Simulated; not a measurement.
# Ge2Ba2Fe2, PBE: a self-consistent calculation at fixed positions

Program: an electronic-structure code (development build), plane waves with its own PAW datasets. The cell is a known structure type with other elements put in, then strained and with its atoms displaced. It was generated, and needn't be a real material.

## Input

Lengths are in Å, energies in eV and positions fractional. Keys for the starting density, mixing and convergence are left out.

```yaml
crystal:
  lattice:
    - [4.467894, -0.096865, -0.071907]
    - [-2.317835, 3.929131, 0.027852]
    - [-0.155769, -0.020264, 9.70533]
  atoms:
    - { symbol: Ge, position: [0.289016, 0.653911, 0.268823] }
    - { symbol: Ge, position: [0.682292, 0.412873, 0.721495] }
    - { symbol: Ba, position: [0.052376, 0.051092, 0.001617] }
    - { symbol: Ba, position: [0.029921, 0.973832, 0.48052] }
    - { symbol: Fe, position: [0.249009, 0.587317, 0.768618] }
    - { symbol: Fe, position: [0.656058, 0.351207, 0.249024] }
kpoints:
  mp_grid: { grid: [5, 5, 2], shift: [0.0, 0.5, 0.0] }
magnetization:
  spin_polarized: false
scf:
  occupations: { method: fermi_dirac }
  lower_state_search: "off"
hamiltonian:
  pseudopotentials: { kind: paw }
  xc: pbe
basis:
  ecutwfc: 420
```

## Result

- Free energy: -29448.1903 eV per cell, -4908.0317 eV per atom (its zero depends on the PAW datasets)
- Energy extrapolated to zero smearing: -29448.0070 eV per cell
- Valence electrons: 80
- k-points at the start of the run: 26
- Spin: not polarised

Electrons near each atom are the smooth valence density's integral over a sphere (radii in Å: Ge 1.40, Ba 1.40, Fe 1.40). The spheres may overlap, only waves up to 11 Å⁻¹ are summed, and the values aren't ionic charges.

| Atom | Electrons |
|---|---|
| Ge 1 | 12.92 |
| Ge 2 | 12.94 |
| Ba 3 | 7.37 |
| Ba 4 | 7.40 |
| Fe 5 | 15.46 |
| Fe 6 | 15.39 |

Long-wave Fourier components of the smooth valence density, as its integral over the cell times exp(-iG·r), in electrons:

| h k l | d, Å | Re | Im |
|---|---|---|---|
| 0 0 1 | 9.701 | -2.03 | -1.40 |
| 0 0 2 | 4.851 | -37.9 | 3.09 |
| 1 -1 0 | 3.943 | -10.0 | -5.69 |
| 0 1 0 | 3.878 | -24.8 | -1.12 |
| 1 0 0 | 3.798 | -4.61 | -5.33 |
| 1 -1 -1 | 3.686 | 4.89 | 0.87 |
| 1 -1 1 | 3.620 | -3.74 | 6.50 |
| 0 1 -1 | 3.607 | 3.21 | 5.23 |
| 0 1 1 | 3.594 | -1.46 | -8.25 |
| 1 0 -1 | 3.573 | -2.09 | -7.29 |
| 1 0 1 | 3.501 | 3.94 | 2.24 |
| 0 0 3 | 3.234 | 4.65 | 0.00 |
| 1 -1 -2 | 3.099 | 31.5 | 3.80 |
| 0 1 -2 | 3.037 | 41.5 | -0.33 |

This state isn't known to be the ground state.
